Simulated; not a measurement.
# Re2Al2B2, a composed functional: a self-consistent calculation at fixed positions

Program: an electronic-structure code (development build), plane waves with its own PAW datasets. The cell is a known structure type with other elements put in, then strained and with its atoms displaced. It was generated, and needn't be a real material.

## Input

Lengths are in Å, energies in eV and positions fractional. Keys for the starting density, mixing and convergence are left out.

```yaml
crystal:
  lattice:
    - [3.15948, 0.052417, -0.041274]
    - [1.465906, -6.826846, 0.083334]
    - [0.03999, 0.046386, -3.123078]
  atoms:
    - { symbol: Re, position: [0.917925, 0.170713, 0.77174] }
    - { symbol: Re, position: [0.069357, 0.833583, 0.219831] }
    - { symbol: Al, position: [0.28447, 0.395829, 0.240965] }
    - { symbol: Al, position: [0.70416, 0.604628, 0.753944] }
    - { symbol: B, position: [0.45336, 0.070816, 0.252959] }
    - { symbol: B, position: [0.548295, 0.928947, 0.737317] }
kpoints:
  mp_grid: { grid: [6, 3, 6], shift: [0.5, 0.5, 0.5] }
magnetization:
  spin_polarized: false
scf:
  occupations: { method: fermi_dirac }
  lower_state_search: "off"
hamiltonian:
  pseudopotentials: { kind: paw }
  xc: { exchange: { pbe: 0.48, b88: 0.52 }, correlation: pbesol }
basis:
  ecutwfc: 420
```

## Result

- Free energy: -23200.1556 eV per cell, -3866.6926 eV per atom (its zero depends on the PAW datasets)
- Energy extrapolated to zero smearing: -23200.1109 eV per cell
- Valence electrons: 42
- k-points at the start of the run: 54
- Spin: not polarised

Electrons near each atom are the smooth valence density's integral over a sphere (radii in Å: Re 1.40, Al 1.40, B 1.15). The spheres may overlap, only waves up to 11 Å⁻¹ are summed, and the values aren't ionic charges.

| Atom | Electrons |
|---|---|
| Re 1 | 14.10 |
| Re 2 | 14.12 |
| Al 3 | 2.61 |
| Al 4 | 2.60 |
| B 5 | 3.45 |
| B 6 | 3.46 |

Long-wave Fourier components of the smooth valence density, as its integral over the cell times exp(-iG·r), in electrons:

| h k l | d, Å | Re | Im |
|---|---|---|---|
| 0 1 0 | 6.848 | 14.0 | -0.17 |
| 0 2 0 | 3.424 | -7.31 | 0.27 |
| 0 0 1 | 3.121 | 2.78 | 0.07 |
| 1 0 0 | 3.099 | 12.2 | 0.62 |
| 1 1 0 | 3.055 | 10.7 | 0.38 |
| 0 1 -1 | 2.872 | -10.8 | 0.46 |
| 0 1 1 | 2.809 | 12.7 | 0.14 |
| 1 -1 0 | 2.637 | -0.76 | 0.05 |
| 1 2 0 | 2.558 | -2.43 | 0.01 |
| 0 2 -1 | 2.341 | -9.87 | 0.56 |
| 0 3 0 | 2.283 | -10.9 | 0.47 |
| 0 2 1 | 2.274 | 7.28 | -0.05 |
| 1 0 1 | 2.234 | -3.78 | -0.23 |
| 1 1 1 | 2.203 | 7.59 | 0.40 |

This state isn't known to be the ground state.
